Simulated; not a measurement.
# Si2As2Ta2, PBEsol with spin-orbit coupling: a self-consistent calculation at fixed positions

Program: an electronic-structure code (development build), plane waves with its own PAW datasets. The cell is strained, with displaced atoms. It was generated, and needn't be a real material.

## Input

Lengths are in Å, energies in eV and positions fractional. Keys for the starting density, mixing and convergence are left out.

```yaml
crystal:
  lattice:
    - [3.640285, -0.062969, -0.001237]
    - [-0.062969, 3.389565, 0.032804]
    - [-0.002777, 0.073661, 7.580309]
  atoms:
    - { symbol: Si, position: [0.958042, 0.00501, 0.984596] }
    - { symbol: Si, position: [0.518323, 0.581949, 0.990714] }
    - { symbol: As, position: [0.474991, 0.035934, 0.615812] }
    - { symbol: As, position: [0.979761, 0.486369, 0.39856] }
    - { symbol: Ta, position: [0.481932, 0.060391, 0.23834] }
    - { symbol: Ta, position: [0.980272, 0.500589, 0.76324] }
kpoints:
  mp_grid: { grid: [5, 5, 3], shift: [0.5, 0.0, 0.5] }
magnetization:
  noncollinear: true
  spin_orbit: true
scf:
  occupations: { method: gaussian, width: 0.0497 }
hamiltonian:
  pseudopotentials: { kind: paw_fr }
  xc: pbesol
basis:
  ecutwfc: 420
```

## Result

- Free energy: -30527.9653 eV per cell, -5087.9942 eV per atom (its zero depends on the PAW datasets)
- Energy extrapolated to zero smearing: -30527.9638 eV per cell
- Valence electrons: 64
- k-points at the start of the run: 38
- Spin: spinor wavefunctions, with every site's spin moment under 0.01 μB

Electrons near each atom are the smooth valence density's integral over a sphere (radii in Å: Si 1.40, As 1.40, Ta 1.40). The spheres may overlap, only waves up to 11 Å⁻¹ are summed, and the values aren't ionic charges.

| Atom | Electrons |
|---|---|
| Si 1 | 4.27 |
| Si 2 | 4.20 |
| As 3 | 14.24 |
| As 4 | 14.23 |
| Ta 5 | 11.38 |
| Ta 6 | 11.68 |

Long-wave Fourier components of the smooth valence density, as its integral over the cell times exp(-iG·r), in electrons:

| h k l | d, Å | Re | Im |
|---|---|---|---|
| 0 0 1 | 7.579 | -13.2 | 1.48 |
| 0 0 2 | 3.790 | -8.11 | 0.33 |
| 1 0 0 | 3.639 | 0.04 | 0.45 |
| 0 1 0 | 3.388 | -0.63 | -5.40 |
| 1 0 -1 | 3.280 | -0.72 | -0.53 |
| 1 0 1 | 3.280 | -0.46 | 2.01 |
| 0 1 1 | 3.115 | -0.79 | 2.43 |
| 0 1 -1 | 3.071 | 2.34 | 3.05 |
| 1 0 -2 | 2.625 | 4.36 | -19.1 |
| 1 0 2 | 2.624 | -1.26 | 19.9 |
| 0 1 2 | 2.550 | -2.67 | -16.9 |
| 0 0 3 | 2.526 | 6.67 | -0.80 |
| 1 -1 0 | 2.525 | -25.7 | -6.40 |
| 0 1 -2 | 2.502 | 0.41 | 20.2 |

This state isn't known to be the ground state.
